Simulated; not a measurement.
# BaTiO6P2, a composed functional: a self-consistent calculation at fixed positions

Program: an electronic-structure code (development build), plane waves with its own PAW datasets. The cell is a known structure type with other elements put in, at an estimated volume. It was generated, and needn't be a real material.

## Input

Lengths are in Å, energies in eV and positions fractional. Keys for the starting density, mixing and convergence are left out.

```yaml
crystal:
  lattice:
    - [5.33210467, 0.0, 0.0]
    - [-2.66605233, 4.61773841, 0.0]
    - [-2.66605233, 1.53924614, 5.93210784]
  atoms:
    - { symbol: Ba, position: [0.5, 0.5, 0.5] }
    - { symbol: Ti, position: [0.0, 0.0, 0.0] }
    - { symbol: O, position: [0.11133, 0.44962, 0.77304] }
    - { symbol: O, position: [0.55038, 0.88867, 0.77304] }
    - { symbol: O, position: [0.11133, 0.88867, 0.77304] }
    - { symbol: O, position: [0.44962, 0.11133, 0.22696] }
    - { symbol: O, position: [0.88867, 0.55038, 0.22696] }
    - { symbol: O, position: [0.88867, 0.11133, 0.22696] }
    - { symbol: P, position: [0.26074, 0.73926, 0.78222] }
    - { symbol: P, position: [0.73926, 0.26074, 0.21778] }
kpoints:
  mp_grid: { grid: [4, 4, 3], shift: [0.5, 0.5, 0.0] }
magnetization:
  spin_polarized: false
scf:
  occupations: { method: fermi_dirac, width: 0.0334 }
  lower_state_search: "off"
hamiltonian:
  pseudopotentials: { kind: paw }
  xc: { exchange: pbe, correlation: lyp }
basis:
  ecutwfc: 420
```

## Result

- Free energy: -13364.3813 eV per cell, -1336.4381 eV per atom (its zero depends on the PAW datasets)
- Energy extrapolated to zero smearing: -13364.3579 eV per cell
- Valence electrons: 68
- k-points at the start of the run: 16
- Spin: not polarised

Electrons near each atom are the smooth valence density's integral over a sphere (radii in Å: Ba 1.40, Ti 1.40, O 0.95, P 1.39). The spheres may overlap, only waves up to 11 Å⁻¹ are summed, and the values aren't ionic charges.

| Atom | Electrons |
|---|---|
| Ba 1 | 7.32 |
| Ti 2 | 10.87 |
| O 3 | 6.11 |
| O 4 | 6.11 |
| O 5 | 6.11 |
| O 6 | 6.11 |
| O 7 | 6.11 |
| O 8 | 6.11 |
| P 9 | 11.66 |
| P 10 | 11.66 |

Long-wave Fourier components of the smooth valence density, as its integral over the cell times exp(-iG·r), in electrons:

| h k l | d, Å | Re | Im |
|---|---|---|---|
| 0 0 1 | 5.932 | 9.45 | 0.00 |
| 1 -1 -1 | 4.470 | 9.16 | 0.00 |
| 0 1 0 | 4.470 | 9.16 | 0.00 |
| 1 0 0 | 4.470 | 9.16 | 0.00 |
| 1 -1 0 | 4.099 | -0.29 | 0.00 |
| 0 1 1 | 4.099 | -0.29 | 0.00 |
| 1 0 -1 | 4.099 | -0.29 | 0.00 |
| 0 1 -1 | 3.204 | 24.7 | 0.00 |
| 1 0 1 | 3.204 | 24.7 | 0.00 |
| 1 -1 -2 | 3.204 | 24.7 | 0.00 |
| 0 0 2 | 2.966 | -18.0 | 0.00 |
| 0 1 2 | 2.819 | -4.17 | 0.00 |
| 1 0 -2 | 2.819 | -4.17 | 0.00 |
| 1 -1 1 | 2.819 | -4.17 | 0.00 |

This state isn't known to be the ground state.
